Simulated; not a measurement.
# Ca2Ti2N4, BLYP: a self-consistent calculation at fixed positions

Program: an electronic-structure code (development build), plane waves with its own PAW datasets. The cell is strained, with displaced atoms. It was generated, and needn't be a real material.

## Input

Lengths are in Å, energies in eV and positions fractional. Keys for the starting density, mixing and convergence are left out.

```yaml
crystal:
  lattice:
    - [4.047925, -0.010082, -0.057993]
    - [-0.009255, 3.670568, 0.006816]
    - [-0.111124, 0.014228, 7.532848]
  atoms:
    - { symbol: Ca, position: [0.061275, 0.011278, 0.857535] }
    - { symbol: Ca, position: [0.580754, 0.505045, 0.147303] }
    - { symbol: Ti, position: [0.080514, 0.967628, 0.41716] }
    - { symbol: Ti, position: [0.586003, 0.484166, 0.589709] }
    - { symbol: "N", position: [0.596335, 0.002634, 0.487948] }
    - { symbol: "N", position: [0.054729, 0.504219, 0.511548] }
    - { symbol: "N", position: [0.129116, 0.993881, 0.168298] }
    - { symbol: "N", position: [0.610945, 0.523714, 0.836248] }
kpoints:
  mp_grid: { grid: [5, 5, 3], shift: [0.5, 0.0, 0.5] }
magnetization:
  spin_polarized: false
scf:
  occupations: { method: fermi_dirac, width: 0.1108 }
  lower_state_search: "off"
hamiltonian:
  pseudopotentials: { kind: paw }
  xc: blyp
basis:
  ecutwfc: 420
```

## Result

- Free energy: -10210.2562 eV per cell, -1276.2820 eV per atom (its zero depends on the PAW datasets)
- Energy extrapolated to zero smearing: -10210.2559 eV per cell
- Valence electrons: 64
- k-points at the start of the run: 38
- Spin: not polarised

Electrons near each atom are the smooth valence density's integral over a sphere (radii in Å: Ca 1.40, Ti 1.40, N 1.02). The spheres may overlap, only waves up to 11 Å⁻¹ are summed, and the values aren't ionic charges.

| Atom | Electrons |
|---|---|
| Ca 1 | 8.51 |
| Ca 2 | 8.50 |
| Ti 3 | 11.95 |
| Ti 4 | 11.91 |
| N 5 | 5.02 |
| N 6 | 5.05 |
| N 7 | 4.82 |
| N 8 | 4.85 |

Long-wave Fourier components of the smooth valence density, as its integral over the cell times exp(-iG·r), in electrons:

| h k l | d, Å | Re | Im |
|---|---|---|---|
| 0 0 1 | 7.530 | -12.4 | 0.14 |
| 1 0 0 | 4.047 | 0.69 | 1.66 |
| 0 0 2 | 3.765 | 8.58 | -0.10 |
| 0 1 0 | 3.671 | -0.10 | 1.43 |
| 1 0 -1 | 3.608 | 3.81 | 2.02 |
| 1 0 1 | 3.522 | -5.01 | -3.54 |
| 0 1 1 | 3.304 | 1.30 | -6.06 |
| 0 1 -1 | 3.295 | -1.30 | 4.97 |
| 1 0 -2 | 2.797 | -4.97 | -14.1 |
| 1 -1 0 | 2.725 | 19.1 | -13.7 |
| 1 0 2 | 2.717 | 7.08 | 14.9 |
| 1 1 0 | 2.712 | 20.3 | -11.4 |
| 0 1 2 | 2.633 | -0.90 | 16.9 |
| 0 1 -2 | 2.623 | 2.04 | -16.4 |

This state isn't known to be the ground state.
